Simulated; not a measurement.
# Tl2Lu, PBE: a self-consistent calculation at fixed positions

Program: an electronic-structure code (development build), plane waves with its own PAW datasets. The cell is a known structure type with other elements put in, then strained and with its atoms displaced. It was generated, and needn't be a real material.

## Input

Lengths are in Å, energies in eV and positions fractional. Keys for the starting density, mixing and convergence are left out.

```yaml
crystal:
  lattice:
    - [4.350617, -0.101573, 0.130582]
    - [-2.263274, 3.879295, -0.216739]
    - [0.141056, -0.188904, 4.758858]
  atoms:
    - { symbol: Tl, position: [0.315412, 0.571585, 0.450247] }
    - { symbol: Tl, position: [0.642594, 0.229507, 0.513531] }
    - { symbol: Lu, position: [0.985395, 0.932151, 0.059461] }
kpoints:
  mp_grid: { grid: [5, 5, 4], shift: [0.5, 0.5, 0.0] }
magnetization:
  spin_polarized: false
scf:
  occupations: { method: gaussian, width: 0.1382 }
  lower_state_search: "off"
hamiltonian:
  pseudopotentials: { kind: paw }
  xc: pbe
basis:
  ecutwfc: 420
```

## Result

- Free energy: -37618.5770 eV per cell, -12539.5257 eV per atom (its zero depends on the PAW datasets)
- Energy extrapolated to zero smearing: -37618.5708 eV per cell
- Valence electrons: 51
- k-points at the start of the run: 51
- Spin: not polarised

Electrons near each atom are the smooth valence density's integral over a sphere (radii in Å: Tl 1.40, Lu 1.40). The spheres may overlap, only waves up to 11 Å⁻¹ are summed, and the values aren't ionic charges.

| Atom | Electrons |
|---|---|
| Tl 1 | 11.75 |
| Tl 2 | 11.71 |
| Lu 3 | 22.73 |

Long-wave Fourier components of the smooth valence density, as its integral over the cell times exp(-iG·r), in electrons:

| h k l | d, Å | Re | Im |
|---|---|---|---|
| 0 0 1 | 4.742 | 0.28 | -9.84 |
| 1 -1 0 | 3.845 | 10.5 | -2.17 |
| 0 1 0 | 3.817 | 10.8 | 3.11 |
| 1 0 0 | 3.707 | 10.2 | 0.59 |
| 1 -1 1 | 3.126 | 22.3 | -15.0 |
| 0 1 -1 | 3.092 | 15.7 | 14.5 |
| 1 0 1 | 2.936 | 20.6 | -3.63 |
| 1 0 -1 | 2.905 | 23.9 | 7.71 |
| 0 1 1 | 2.867 | 22.8 | 6.46 |
| 1 -1 -1 | 2.864 | 20.1 | -1.72 |
| 0 0 2 | 2.371 | 19.8 | -7.85 |
| 1 -2 0 | 2.237 | 14.1 | -17.9 |
| 2 -1 0 | 2.171 | 21.3 | -6.35 |
| 1 1 0 | 2.155 | 17.9 | 12.6 |

This state isn't known to be the ground state.
